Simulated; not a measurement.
# Ba4Mn2O12W2, PBE +U: a self-consistent calculation at fixed positions

Program: an electronic-structure code (development build), plane waves with its own PAW datasets. The cell is a known structure type with other elements put in, at an estimated volume. It was generated, and needn't be a real material.

## Input

Lengths are in Å, energies in eV and positions fractional. Keys for the starting density, mixing and convergence are left out.

```yaml
crystal:
  lattice:
    - [4.06025577, 4.06025577, 8.12051153]
    - [8.12051153, 4.06025577, 4.06025577]
    - [4.06025577, 8.12051153, 4.06025577]
  atoms:
    - { symbol: Ba, position: [0.125, 0.125, 0.125] }
    - { symbol: Ba, position: [0.625, 0.625, 0.625] }
    - { symbol: Ba, position: [0.375, 0.375, 0.375] }
    - { symbol: Ba, position: [0.875, 0.875, 0.875] }
    - { symbol: Mn, position: [0.0, 0.0, 0.0], spin: 4.5 }
    - { symbol: Mn, position: [0.5, 0.5, 0.5], spin: -4.5 }
    - { symbol: O, position: [0.36875, 0.89375, 0.36875] }
    - { symbol: O, position: [0.86875, 0.39375, 0.86875] }
    - { symbol: O, position: [0.36875, 0.36875, 0.89375] }
    - { symbol: O, position: [0.86875, 0.86875, 0.39375] }
    - { symbol: O, position: [0.13125, 0.60625, 0.13125] }
    - { symbol: O, position: [0.63125, 0.10625, 0.63125] }
    - { symbol: O, position: [0.13125, 0.13125, 0.60625] }
    - { symbol: O, position: [0.63125, 0.63125, 0.10625] }
    - { symbol: O, position: [0.39375, 0.86875, 0.86875] }
    - { symbol: O, position: [0.89375, 0.36875, 0.36875] }
    - { symbol: O, position: [0.10625, 0.63125, 0.63125] }
    - { symbol: O, position: [0.60625, 0.13125, 0.13125] }
    - { symbol: W, position: [0.25, 0.25, 0.25], spin: 1.0 }
    - { symbol: W, position: [0.75, 0.75, 0.75], spin: -1.0 }
kpoints:
  mp_grid: { grid: [4, 4, 4], shift: [0.0, 0.0, 0.0] }
magnetization:
  spin_polarized: true
scf:
  occupations: { method: methfessel_paxton, width: 0.016 }
hamiltonian:
  pseudopotentials: { kind: paw }
  xc: pbe
  hubbard:
    projectors: all-electron-ortho-atomic
    sites: [{ species: Mn, l: d, u_eff: 1.23 }]
basis:
  ecutwfc: 420
```

## Result

- Free energy: -59193.3823 eV per cell, -2959.6691 eV per atom (its zero depends on the PAW datasets)
- Energy extrapolated to zero smearing: -59193.3823 eV per cell
- Valence electrons: 170
- k-points at the start of the run: 13
- Spin: collinear
- Total spin moment of the cell: about 0.0 μB

Electrons near each atom are the smooth valence density's integral over a sphere (radii in Å: Ba 1.40, Mn 1.40, O 0.95, W 1.40). The spheres may overlap, only waves up to 11 Å⁻¹ are summed, and the values aren't ionic charges. The spin moments are the program's own, from other spheres that don't overlap.

| Atom | Electrons | Spin moment, μB |
|---|---|---|
| Ba 1 | 7.42 | 0.00 |
| Ba 2 | 7.42 | 0.00 |
| Ba 3 | 7.42 | 0.00 |
| Ba 4 | 7.42 | 0.00 |
| Mn 5 | 14.35 | 4.06 |
| Mn 6 | 14.35 | -4.06 |
| O 7 | 5.75 | -0.03 |
| O 8 | 5.75 | 0.03 |
| O 9 | 5.75 | -0.03 |
| O 10 | 5.75 | 0.03 |
| O 11 | 5.75 | 0.03 |
| O 12 | 5.75 | -0.03 |
| O 13 | 5.75 | 0.03 |
| O 14 | 5.75 | -0.03 |
| O 15 | 5.75 | 0.03 |
| O 16 | 5.75 | -0.03 |
| O 17 | 5.75 | -0.03 |
| O 18 | 5.75 | 0.03 |
| W 19 | 13.50 | 0.00 |
| W 20 | 13.50 | 0.00 |

Long-wave Fourier components of the smooth valence density, as the integral over the cell of the density times exp(-iG·r), in electrons:

| h k l | d, Å | Re | Im |
|---|---|---|---|
| 2 2 2 | 4.688 | -0.42 | 0.00 |
| 0 1 1 | 4.688 | -0.42 | 0.00 |
| 1 1 0 | 4.688 | -0.42 | 0.00 |
| 1 0 1 | 4.688 | -0.42 | 0.00 |
| 1 2 1 | 4.060 | 42.2 | 0.00 |
| 1 1 2 | 4.060 | 42.2 | 0.00 |
| 2 1 1 | 4.060 | 42.2 | 0.00 |
| 2 3 3 | 2.871 | 29.2 | 0.00 |
| 3 2 3 | 2.871 | 29.2 | 0.00 |
| 3 3 2 | 2.871 | 29.2 | 0.00 |
| 0 1 -1 | 2.871 | 29.2 | 0.00 |
| 1 0 -1 | 2.871 | 29.2 | 0.00 |
| 1 -1 0 | 2.871 | 29.2 | 0.00 |
| 3 4 3 | 2.448 | 8.31 | 0.00 |

This state isn't known to be the ground state.
